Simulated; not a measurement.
# Nd2Y2O8, PBE: a self-consistent calculation at fixed positions

Program: an electronic-structure code (development build), plane waves with its own PAW datasets. The cell is a known structure type with other elements put in, at an estimated volume. It was generated, and needn't be a real material.

## Input

Lengths are in Å, energies in eV and positions fractional. Keys for the starting density, mixing and convergence are left out.

```yaml
crystal:
  lattice:
    - [2.70348037, 2.89908633, 0.0]
    - [5.40696074, -5.79817266, 0.0]
    - [0.0, 0.0, -5.68183901]
  atoms:
    - { symbol: Nd, position: [0.0, 0.0, 0.0], spin: -0.05 }
    - { symbol: Nd, position: [0.0, 0.5, 0.0], spin: -0.05 }
    - { symbol: "Y", position: [0.5, 0.25, 0.5] }
    - { symbol: "Y", position: [0.5, 0.75, 0.5] }
    - { symbol: O, position: [0.5, 0.0, 0.75] }
    - { symbol: O, position: [0.5, 0.5, 0.75] }
    - { symbol: O, position: [0.0, 0.25, 0.25] }
    - { symbol: O, position: [0.0, 0.75, 0.25] }
    - { symbol: O, position: [0.5, 0.0, 0.25] }
    - { symbol: O, position: [0.5, 0.5, 0.25] }
    - { symbol: O, position: [0.0, 0.25, 0.75] }
    - { symbol: O, position: [0.0, 0.75, 0.75] }
kpoints:
  mp_grid: { grid: [5, 3, 3], shift: [0.0, 0.5, 0.5] }
magnetization:
  spin_polarized: true
scf:
  occupations: { method: methfessel_paxton, width: 0.1648 }
  lower_state_search: "off"
hamiltonian:
  pseudopotentials: { kind: paw }
  xc: pbe
basis:
  ecutwfc: 420
```

## Result

- Free energy: -26912.4950 eV per cell, -2242.7079 eV per atom (its zero depends on the PAW datasets)
- Valence electrons: 98
- Spin: collinear
- Total spin moment of the cell: about -2.0 μB

Electrons near each atom are the smooth valence density's integral over a sphere (radii in Å: Nd 1.40, Y 1.40, O 0.95). The spheres may overlap, only waves up to 11 Å⁻¹ are summed, and the values aren't ionic charges. The spin moments are the program's own, from other spheres that don't overlap.

| Atom | Electrons | Spin moment, μB |
|---|---|---|
| Nd 1 | 11.44 | -2.40 |
| Nd 2 | 11.44 | -2.40 |
| Y 3 | 8.77 | 0.00 |
| Y 4 | 8.77 | 0.00 |
| O 5 | 5.56 | 0.38 |
| O 6 | 5.56 | 0.38 |
| O 7 | 5.56 | 0.37 |
| O 8 | 5.56 | 0.37 |
| O 9 | 5.56 | 0.38 |
| O 10 | 5.56 | 0.38 |
| O 11 | 5.56 | 0.37 |
| O 12 | 5.56 | 0.37 |

Long-wave Fourier components of the smooth valence density, as its integral over the cell times exp(-iG·r), in electrons:

| h k l | d, Å | Re | Im |
|---|---|---|---|
| 0 0 1 | 5.682 | 4.74 | 0.00 |
| 0 2 0 | 3.954 | 3.61 | 0.00 |
| 1 0 0 | 3.954 | 3.63 | 0.00 |
| 0 2 1 | 3.246 | 25.7 | 0.00 |
| 0 2 -1 | 3.246 | 25.7 | 0.00 |
| 1 0 1 | 3.246 | 25.7 | 0.00 |
| 1 0 -1 | 3.246 | 25.7 | 0.00 |
| 1 -2 0 | 2.899 | -12.8 | 0.00 |
| 0 0 2 | 2.841 | -12.8 | 0.00 |
| 1 2 0 | 2.704 | -13.0 | 0.00 |
| 1 -2 1 | 2.582 | 1.75 | 0.00 |
| 1 -2 -1 | 2.582 | 1.75 | 0.00 |
| 1 2 1 | 2.441 | 1.46 | 0.00 |
| 1 2 -1 | 2.441 | 1.46 | 0.00 |

This state isn't known to be the ground state. An open f shell has many self-consistent states, and a run often ends in a higher one.
